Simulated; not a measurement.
# W2Cl8S2, PBE: a self-consistent calculation at fixed positions

Program: an electronic-structure code (development build), plane waves with its own PAW datasets. The cell is strained, with displaced atoms. It was generated, and needn't be a real material.

## Input

Lengths are in Å, energies in eV and positions fractional. Keys for the starting density, mixing and convergence are left out.

```yaml
crystal:
  lattice:
    - [8.332329, 0.031359, -0.003133]
    - [-2.199954, 5.679762, 0.004235]
    - [-1.724267, -0.144049, 6.758646]
  atoms:
    - { symbol: W, position: [0.78451, 0.141739, 0.23427] }
    - { symbol: W, position: [0.22626, 0.880438, 0.738518] }
    - { symbol: Cl, position: [0.532902, 0.083225, 0.265899] }
    - { symbol: Cl, position: [0.479769, 0.924268, 0.747278] }
    - { symbol: Cl, position: [0.084166, 0.112124, 0.355902] }
    - { symbol: Cl, position: [0.92442, 0.91702, 0.633901] }
    - { symbol: S, position: [0.706736, 0.329501, 0.960956] }
    - { symbol: S, position: [0.277268, 0.715787, 0.017597] }
    - { symbol: Cl, position: [0.699657, 0.434595, 0.456077] }
    - { symbol: Cl, position: [0.291185, 0.539897, 0.546068] }
    - { symbol: Cl, position: [0.899591, 0.764114, 0.158698] }
    - { symbol: Cl, position: [0.09883, 0.267534, 0.841913] }
kpoints:
  mp_grid: { grid: [3, 3, 3], shift: [0.0, 0.0, 0.5] }
magnetization:
  spin_polarized: false
scf:
  occupations: { method: methfessel_paxton, width: 0.1158 }
  lower_state_search: "off"
hamiltonian:
  pseudopotentials: { kind: paw }
  xc: pbe
basis:
  ecutwfc: 420
```

## Result

- Free energy: -31204.7780 eV per cell, -2600.3982 eV per atom (its zero depends on the PAW datasets)
- Energy extrapolated to zero smearing: -31204.7809 eV per cell
- Valence electrons: 96
- k-points at the start of the run: 14
- Spin: not polarised

Electrons near each atom are the smooth valence density's integral over a sphere (radii in Å: W 1.40, Cl 1.28, S 1.32). The spheres may overlap, only waves up to 11 Å⁻¹ are summed, and the values aren't ionic charges.

| Atom | Electrons |
|---|---|
| W 1 | 12.47 |
| W 2 | 12.64 |
| Cl 3 | 6.48 |
| Cl 4 | 6.53 |
| Cl 5 | 6.24 |
| Cl 6 | 6.21 |
| S 7 | 5.23 |
| S 8 | 5.34 |
| Cl 9 | 6.12 |
| Cl 10 | 6.10 |
| Cl 11 | 6.10 |
| Cl 12 | 6.10 |

Long-wave Fourier components of the smooth valence density, as its integral over the cell times exp(-iG·r), in electrons:

| h k l | d, Å | Re | Im |
|---|---|---|---|
| 1 0 0 | 7.556 | 7.55 | -0.13 |
| 0 0 1 | 6.758 | -3.19 | 0.61 |
| 1 0 -1 | 5.768 | -26.4 | 2.71 |
| 0 1 0 | 5.687 | 20.1 | -2.54 |
| 1 -1 0 | 5.586 | -14.3 | -0.31 |
| 1 -1 -1 | 4.681 | -14.1 | 0.65 |
| 1 0 1 | 4.529 | 24.7 | 0.59 |
| 0 1 -1 | 4.394 | 15.7 | 0.38 |
| 0 1 1 | 4.309 | -13.6 | 0.50 |
| 1 -1 1 | 4.008 | -4.09 | -0.33 |
| 1 1 0 | 3.928 | 19.3 | -1.17 |
| 2 -1 0 | 3.829 | 23.7 | 1.72 |
| 2 0 0 | 3.778 | -14.6 | -0.85 |
| 2 -1 -1 | 3.715 | 5.05 | 0.98 |

This state isn't known to be the ground state.
